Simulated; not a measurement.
# Cs2Ru2Te2, PBE: a self-consistent calculation at fixed positions

Program: an electronic-structure code (development build), plane waves with its own PAW datasets. The cell is a known structure type with other elements put in, then strained and with its atoms displaced. It was generated, and needn't be a real material.

## Input

Lengths are in Å, energies in eV and positions fractional. Keys for the starting density, mixing and convergence are left out.

```yaml
crystal:
  lattice:
    - [6.116838, 0.05142, 0.055966]
    - [0.044101, 5.10941, 0.005574]
    - [0.064626, 0.007504, 7.102435]
  atoms:
    - { symbol: Cs, position: [0.262836, 0.512331, 0.715197] }
    - { symbol: Cs, position: [0.747515, 0.497676, 0.286299] }
    - { symbol: Ru, position: [0.007459, 0.999865, 0.015737] }
    - { symbol: Ru, position: [0.503634, 0.001186, 0.994849] }
    - { symbol: Te, position: [0.252164, 0.016212, 0.281858] }
    - { symbol: Te, position: [0.776109, 0.999151, 0.699891] }
kpoints:
  mp_grid: { grid: [3, 4, 3], shift: [0.0, 0.5, 0.5] }
magnetization:
  spin_polarized: false
scf:
  occupations: { method: fermi_dirac }
  lower_state_search: "off"
hamiltonian:
  pseudopotentials: { kind: paw }
  xc: pbe
basis:
  ecutwfc: 420
```

## Result

- Free energy: -37056.5332 eV per cell, -6176.0889 eV per atom (its zero depends on the PAW datasets)
- Energy extrapolated to zero smearing: -37056.3424 eV per cell
- Valence electrons: 82
- k-points at the start of the run: 18
- Spin: not polarised

Electrons near each atom are the smooth valence density's integral over a sphere (radii in Å: Cs 1.40, Ru 1.40, Te 1.40). The spheres may overlap, only waves up to 11 Å⁻¹ are summed, and the values aren't ionic charges.

| Atom | Electrons |
|---|---|
| Cs 1 | 6.69 |
| Cs 2 | 6.70 |
| Ru 3 | 14.94 |
| Ru 4 | 14.88 |
| Te 5 | 14.28 |
| Te 6 | 14.15 |

Long-wave Fourier components of the smooth valence density, as its integral over the cell times exp(-iG·r), in electrons:

| h k l | d, Å | Re | Im |
|---|---|---|---|
| 0 0 1 | 7.101 | 18.6 | -1.34 |
| 1 0 0 | 6.115 | 1.42 | -0.46 |
| 0 1 0 | 5.109 | 40.9 | -0.98 |
| 1 0 1 | 4.676 | -13.9 | -1.66 |
| 1 0 -1 | 4.593 | 12.8 | -1.82 |
| 0 1 1 | 4.151 | 18.6 | -1.02 |
| 0 1 -1 | 4.143 | 21.9 | 1.18 |
| 1 1 0 | 3.954 | 1.34 | -0.33 |
| 1 -1 0 | 3.888 | 2.93 | -0.52 |
| 0 0 2 | 3.551 | -3.99 | -3.62 |
| 1 1 1 | 3.474 | -28.1 | 0.55 |
| 1 1 -1 | 3.435 | 26.9 | -3.09 |
| 1 -1 1 | 3.425 | -28.1 | -2.07 |
| 1 -1 -1 | 3.396 | 26.3 | -0.82 |

This state isn't known to be the ground state.
